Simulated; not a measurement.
# SrGa4, r2SCAN: a self-consistent calculation at fixed positions

Program: an electronic-structure code (development build), plane waves with its own PAW datasets. The cell matches entry 1522272 of the Crystallography Open Database, at 0.998 times its volume per atom.

## Input

Lengths are in Å, energies in eV and positions fractional. Keys for the starting density, mixing and convergence are left out.

```yaml
crystal:
  lattice:
    - [-2.21872149, 2.21872149, 5.37190452]
    - [2.21872149, -2.21872149, 5.37190452]
    - [2.21872149, 2.21872149, -5.37190452]
  atoms:
    - { symbol: Sr, position: [0.0, 0.0, 0.0] }
    - { symbol: Ga, position: [0.38, 0.38, 0.0] }
    - { symbol: Ga, position: [0.62, 0.62, 0.0] }
    - { symbol: Ga, position: [0.75, 0.25, 0.5] }
    - { symbol: Ga, position: [0.25, 0.75, 0.5] }
kpoints:
  mp_grid: { grid: [5, 5, 6], shift: [0.0, 0.0, 0.0] }
magnetization:
  spin_polarized: false
scf:
  occupations: { method: fermi_dirac }
  lower_state_search: "off"
hamiltonian:
  pseudopotentials: { kind: paw }
  xc: r2scan
basis:
  ecutwfc: 500
```

## Result

- Free energy: -18718.5857 eV per cell, -3743.7171 eV per atom (its zero depends on the PAW datasets)
- Energy extrapolated to zero smearing: -18718.5644 eV per cell
- Valence electrons: 62
- k-points at the start of the run: 48
- Spin: not polarised

Electrons near each atom are the smooth valence density's integral over a sphere (radii in Å: Sr 1.40, Ga 1.40). The spheres may overlap, only waves up to 11 Å⁻¹ are summed, and the values aren't ionic charges.

| Atom | Electrons |
|---|---|
| Sr 1 | 8.00 |
| Ga 2 | 12.15 |
| Ga 3 | 12.15 |
| Ga 4 | 12.09 |
| Ga 5 | 12.09 |

Long-wave Fourier components of the smooth valence density, as its integral over the cell times exp(-iG·r), in electrons:

| h k l | d, Å | Re | Im |
|---|---|---|---|
| 1 1 -1 | 5.372 | -13.9 | 0.00 |
| 0 1 0 | 4.101 | -9.16 | 0.00 |
| 0 1 -1 | 4.101 | -9.16 | 0.00 |
| 1 0 0 | 4.101 | -9.16 | 0.00 |
| 1 0 -1 | 4.101 | -9.16 | 0.00 |
| 0 0 1 | 3.138 | 4.75 | 0.00 |
| 1 -1 0 | 3.138 | 4.75 | 0.00 |
| 1 2 -2 | 2.787 | 15.3 | 0.00 |
| 1 2 -1 | 2.787 | 15.3 | 0.00 |
| 2 1 -2 | 2.787 | 15.3 | 0.00 |
| 2 1 -1 | 2.787 | 15.3 | 0.00 |
| 0 2 -1 | 2.709 | 22.3 | 0.00 |
| 1 1 0 | 2.709 | 22.3 | 0.00 |
| 1 1 -2 | 2.709 | 22.3 | 0.00 |

This state isn't known to be the ground state.
